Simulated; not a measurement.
# Ca2O2Au, PBE: a self-consistent calculation at fixed positions

Program: an electronic-structure code (development build), plane waves with its own PAW datasets. The cell is a known structure type with other elements put in, then strained and with its atoms displaced. It was generated, and needn't be a real material.

## Input

Lengths are in Å, energies in eV and positions fractional. Keys for the starting density, mixing and convergence are left out.

```yaml
crystal:
  lattice:
    - [1.964667, 3.465327, 0.012226]
    - [-1.857076, 3.40321, -0.056519]
    - [0.120329, -0.044761, 6.77481]
  atoms:
    - { symbol: Ca, position: [0.36283, 0.244131, 0.313456] }
    - { symbol: Ca, position: [0.631215, 0.707898, 0.710954] }
    - { symbol: O, position: [0.405874, 0.245979, 0.602035] }
    - { symbol: O, position: [0.655033, 0.638454, 0.377539] }
    - { symbol: Au, position: [0.981875, 0.01834, 0.000119] }
kpoints:
  mp_grid: { grid: [5, 6, 3], shift: [0.0, 0.5, 0.0] }
magnetization:
  spin_polarized: false
scf:
  occupations: { method: fermi_dirac }
  lower_state_search: "off"
hamiltonian:
  pseudopotentials: { kind: paw }
  xc: pbe
basis:
  ecutwfc: 420
```

## Result

- Free energy: -17920.2234 eV per cell, -3584.0447 eV per atom (its zero depends on the PAW datasets)
- Energy extrapolated to zero smearing: -17920.1543 eV per cell
- Valence electrons: 51
- k-points at the start of the run: 45
- Spin: not polarised

Electrons near each atom are the smooth valence density's integral over a sphere (radii in Å: Ca 1.40, O 0.95, Au 1.40). The spheres may overlap, only waves up to 11 Å⁻¹ are summed, and the values aren't ionic charges.

| Atom | Electrons |
|---|---|
| Ca 1 | 9.04 |
| Ca 2 | 8.88 |
| O 3 | 5.67 |
| O 4 | 5.57 |
| Au 5 | 17.80 |

Long-wave Fourier components of the smooth valence density, as its integral over the cell times exp(-iG·r), in electrons:

| h k l | d, Å | Re | Im |
|---|---|---|---|
| 0 0 1 | 6.771 | 2.91 | -0.17 |
| 1 1 0 | 3.433 | 0.58 | -2.13 |
| 0 0 2 | 3.385 | 4.63 | 1.73 |
| 1 0 0 | 3.384 | -2.28 | 2.61 |
| 0 1 0 | 3.292 | 8.20 | -2.87 |
| 1 1 -1 | 3.079 | 14.9 | -0.56 |
| 1 0 1 | 3.058 | 15.2 | 0.54 |
| 1 1 1 | 3.045 | 20.1 | 0.41 |
| 0 1 -1 | 3.006 | 19.4 | 0.23 |
| 1 0 -1 | 2.997 | 22.8 | 2.14 |
| 0 1 1 | 2.918 | 8.42 | 1.18 |
| 1 1 -2 | 2.427 | 10.8 | 2.54 |
| 1 0 2 | 2.424 | 12.3 | 0.26 |
| 0 1 -2 | 2.406 | 11.3 | -0.87 |

This state isn't known to be the ground state.
